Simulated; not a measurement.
# Ba2Ni2F8, PBE: a self-consistent calculation at fixed positions

Program: an electronic-structure code (development build), plane waves with its own PAW datasets. The cell matches entry 4103705 of the Crystallography Open Database, at 1.003 times its volume per atom.

## Input

Lengths are in Å, energies in eV and positions fractional. Keys for the starting density, mixing and convergence are left out.

```yaml
crystal:
  lattice:
    - [4.163803, 0.0, 0.0]
    - [2.081902, -7.254194, 0.0]
    - [0.0, 0.0, -5.814367]
  atoms:
    - { symbol: Ba, position: [0.14581, 0.70838, 0.24417] }
    - { symbol: Ba, position: [0.85419, 0.29162, 0.74417] }
    - { symbol: Ni, position: [0.41216, 0.17568, 0.2805] }
    - { symbol: Ni, position: [0.58784, 0.82432, 0.7805] }
    - { symbol: F, position: [0.302, 0.396, 0.4826] }
    - { symbol: F, position: [0.698, 0.604, 0.9826] }
    - { symbol: F, position: [0.3329, 0.3342, 0.0107] }
    - { symbol: F, position: [0.6671, 0.6658, 0.5107] }
    - { symbol: F, position: [0.5243, 0.9514, 0.0939] }
    - { symbol: F, position: [0.4757, 0.0486, 0.5939] }
    - { symbol: F, position: [0.9202, 0.1596, 0.2853] }
    - { symbol: F, position: [0.0798, 0.8404, 0.7853] }
kpoints:
  mp_grid: { grid: [5, 3, 3], shift: [0.0, 0.0, 0.5] }
magnetization:
  spin_polarized: false
scf:
  occupations: { method: fermi_dirac, width: 0.0128 }
  lower_state_search: "off"
hamiltonian:
  pseudopotentials: { kind: paw }
  xc: pbe
basis:
  ecutwfc: 420
```

## Result

- Free energy: -30055.3686 eV per cell, -2504.6141 eV per atom (its zero depends on the PAW datasets)
- Energy extrapolated to zero smearing: -30055.3650 eV per cell
- Valence electrons: 112
- k-points at the start of the run: 16
- Spin: not polarised

Electrons near each atom are the smooth valence density's integral over a sphere (radii in Å: Ba 1.40, Ni 1.38, F 0.96). The spheres may overlap, only waves up to 11 Å⁻¹ are summed, and the values aren't ionic charges.

| Atom | Electrons |
|---|---|
| Ba 1 | 7.34 |
| Ba 2 | 7.34 |
| Ni 3 | 17.75 |
| Ni 4 | 17.75 |
| F 5 | 6.72 |
| F 6 | 6.72 |
| F 7 | 6.72 |
| F 8 | 6.72 |
| F 9 | 6.70 |
| F 10 | 6.70 |
| F 11 | 6.68 |
| F 12 | 6.68 |

Long-wave Fourier components of the smooth valence density, as its integral over the cell times exp(-iG·r), in electrons:

| h k l | d, Å | Re | Im |
|---|---|---|---|
| 0 1 0 | 7.254 | 13.6 | 0.00 |
| 0 1 1 | 4.537 | -25.7 | 7.96 |
| 0 1 -1 | 4.537 | 25.7 | 7.96 |
| 1 1 0 | 4.002 | -30.6 | 0.00 |
| 1 0 0 | 4.002 | -30.6 | 0.00 |
| 0 2 0 | 3.627 | -23.4 | 0.00 |
| 1 0 1 | 3.297 | -16.3 | 3.66 |
| 1 0 -1 | 3.297 | 16.3 | 3.66 |
| 1 1 1 | 3.297 | 16.3 | -3.66 |
| 1 1 -1 | 3.297 | -16.3 | -3.66 |
| 1 2 0 | 3.155 | 6.74 | 0.00 |
| 1 -1 0 | 3.155 | 6.74 | 0.00 |
| 0 2 1 | 3.077 | -29.6 | 10.6 |
| 0 2 -1 | 3.077 | 29.6 | 10.6 |

This state isn't known to be the ground state.
